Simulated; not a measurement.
# Zn2Te2N4H8, PBEsol: a self-consistent calculation at fixed positions

Program: an electronic-structure code (development build), plane waves with its own PAW datasets. The cell is strained, with displaced atoms. It was generated, and needn't be a real material.

## Input

Lengths are in Å, energies in eV and positions fractional. Keys for the starting density, mixing and convergence are left out.

```yaml
crystal:
  lattice:
    - [4.13468, 0.003764, 0.005237]
    - [0.006156, 6.761416, 0.011555]
    - [-1.100948, 0.011062, 7.065855]
  atoms:
    - { symbol: Zn, position: [0.767309, 0.954154, 0.550523] }
    - { symbol: Zn, position: [0.222301, 0.448067, 0.448203] }
    - { symbol: Te, position: [0.810205, 0.336572, 0.638958] }
    - { symbol: Te, position: [0.202434, 0.824622, 0.376682] }
    - { symbol: "N", position: [0.835885, 0.833613, 0.813007] }
    - { symbol: "N", position: [0.173224, 0.328715, 0.180267] }
    - { symbol: H, position: [0.809218, 0.698818, 0.795539] }
    - { symbol: H, position: [0.186275, 0.191227, 0.201396] }
    - { symbol: H, position: [0.043143, 0.866786, 0.874871] }
    - { symbol: H, position: [0.950327, 0.37431, 0.122096] }
    - { symbol: "N", position: [0.610702, 0.907201, 0.929713] }
    - { symbol: "N", position: [0.40569, 0.395672, 0.055331] }
    - { symbol: H, position: [0.601389, 0.041272, 0.925588] }
    - { symbol: H, position: [0.409948, 0.543462, 0.086553] }
    - { symbol: H, position: [0.73598, 0.884796, 0.054742] }
    - { symbol: H, position: [0.238902, 0.370399, 0.940149] }
kpoints:
  mp_grid: { grid: [5, 3, 3], shift: [0.5, 0.0, 0.5] }
magnetization:
  spin_polarized: false
scf:
  occupations: { method: fermi_dirac, width: 0.0107 }
  lower_state_search: "off"
hamiltonian:
  pseudopotentials: { kind: paw }
  xc: pbesol
basis:
  ecutwfc: 420
```

## Result

- Free energy: -22005.7162 eV per cell, -1375.3573 eV per atom (its zero depends on the PAW datasets)
- Energy extrapolated to zero smearing: -22005.7162 eV per cell
- Valence electrons: 84
- k-points at the start of the run: 23
- Spin: not polarised

Electrons near each atom are the smooth valence density's integral over a sphere (radii in Å: Zn 1.40, Te 1.40, N 1.02, H 0.66). The spheres may overlap, only waves up to 11 Å⁻¹ are summed, and the values aren't ionic charges.

| Atom | Electrons |
|---|---|
| Zn 1 | 11.49 |
| Zn 2 | 11.48 |
| Te 3 | 14.27 |
| Te 4 | 14.29 |
| N 5 | 5.73 |
| N 6 | 5.57 |
| H 7 | 1.16 |
| H 8 | 1.11 |
| H 9 | 1.14 |
| H 10 | 0.99 |
| N 11 | 5.66 |
| N 12 | 5.41 |
| H 13 | 1.20 |
| H 14 | 0.95 |
| H 15 | 1.06 |
| H 16 | 1.00 |

Long-wave Fourier components of the smooth valence density, as its integral over the cell times exp(-iG·r), in electrons:

| h k l | d, Å | Re | Im |
|---|---|---|---|
| 0 0 1 | 7.067 | -23.3 | 1.36 |
| 0 1 0 | 6.761 | -0.40 | -0.22 |
| 0 1 1 | 4.894 | 4.21 | 2.82 |
| 0 1 -1 | 4.877 | -4.02 | -5.43 |
| 1 0 0 | 4.086 | 8.64 | 0.06 |
| 1 0 -1 | 3.798 | 18.4 | 0.21 |
| 0 0 2 | 3.534 | 13.9 | 0.56 |
| 1 1 0 | 3.501 | 1.43 | 14.7 |
| 1 -1 0 | 3.494 | -3.48 | 15.6 |
| 0 2 0 | 3.381 | 2.20 | 42.4 |
| 1 0 1 | 3.324 | -38.8 | 1.59 |
| 1 1 -1 | 3.312 | -12.5 | -1.52 |
| 1 -1 -1 | 3.311 | 13.5 | -2.47 |
| 0 1 2 | 3.136 | -21.1 | 7.83 |

This state isn't known to be the ground state.
